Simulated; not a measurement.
# Pr3InN, PBE: a self-consistent calculation at fixed positions

Program: an electronic-structure code (development build), plane waves with its own PAW datasets. The cell matches entry 1533890 of the Crystallography Open Database, at 0.979 times its volume per atom.

## Input

Lengths are in Å, energies in eV and positions fractional. Keys for the starting density, mixing and convergence are left out.

```yaml
crystal:
  lattice:
    - [4.97458907, 0.0, 0.0]
    - [0.0, 4.97458907, 0.0]
    - [0.0, 0.0, 4.97458907]
  atoms:
    - { symbol: Pr, position: [0.5, 0.5, 0.0] }
    - { symbol: Pr, position: [0.0, 0.5, 0.5] }
    - { symbol: Pr, position: [0.5, 0.0, 0.5] }
    - { symbol: In, position: [0.0, 0.0, 0.0] }
    - { symbol: "N", position: [0.5, 0.5, 0.5] }
kpoints:
  mp_grid: { grid: [4, 4, 4], shift: [0.0, 0.0, 0.0] }
magnetization:
  spin_polarized: true
scf:
  occupations: { method: fermi_dirac }
hamiltonian:
  pseudopotentials: { kind: paw }
  xc: pbe
basis:
  ecutwfc: 420
```

## Result

- Free energy: -26789.8896 eV per cell, -5357.9779 eV per atom (its zero depends on the PAW datasets)
- Energy extrapolated to zero smearing: -26789.6058 eV per cell
- Valence electrons: 57
- k-points at the start of the run: 36 (the crystal's symmetry wasn't imposed)
- Spin: collinear
- Total spin moment of the cell: about 6.9 μB

Electrons near each atom are the smooth valence density's integral over a sphere (radii in Å: Pr 1.40, In 1.40, N 1.02). The spheres may overlap, only waves up to 11 Å⁻¹ are summed, and the values aren't ionic charges. The spin moments are the program's own, from other spheres that don't overlap.

| Atom | Electrons | Spin moment, μB |
|---|---|---|
| Pr 1 | 10.52 | 2.01 |
| Pr 2 | 10.52 | 2.01 |
| Pr 3 | 10.52 | 2.01 |
| In 4 | 11.51 | -0.06 |
| N 5 | 4.83 | -0.14 |

Long-wave Fourier components of the smooth valence density, as its integral over the cell times exp(-iG·r), in electrons:

| h k l | d, Å | Re | Im |
|---|---|---|---|
| 0 0 1 | 4.975 | -3.18 | 0.00 |
| 0 1 0 | 4.975 | -3.18 | 0.00 |
| 1 0 0 | 4.975 | -3.18 | 0.00 |
| 0 1 1 | 3.518 | 5.66 | 0.00 |
| 0 1 -1 | 3.518 | 5.67 | 0.00 |
| 1 0 1 | 3.518 | 5.66 | 0.00 |
| 1 0 -1 | 3.518 | 5.67 | 0.00 |
| 1 1 0 | 3.518 | 5.66 | 0.00 |
| 1 -1 0 | 3.518 | 5.67 | 0.00 |
| 1 1 1 | 2.872 | 19.7 | 0.00 |
| 1 1 -1 | 2.872 | 19.7 | 0.00 |
| 1 -1 1 | 2.872 | 19.7 | 0.00 |
| 1 -1 -1 | 2.872 | 19.7 | 0.00 |
| 0 0 2 | 2.487 | 21.5 | 0.00 |

This state isn't known to be the ground state. An open f shell has many self-consistent states, and a run often ends in a higher one.
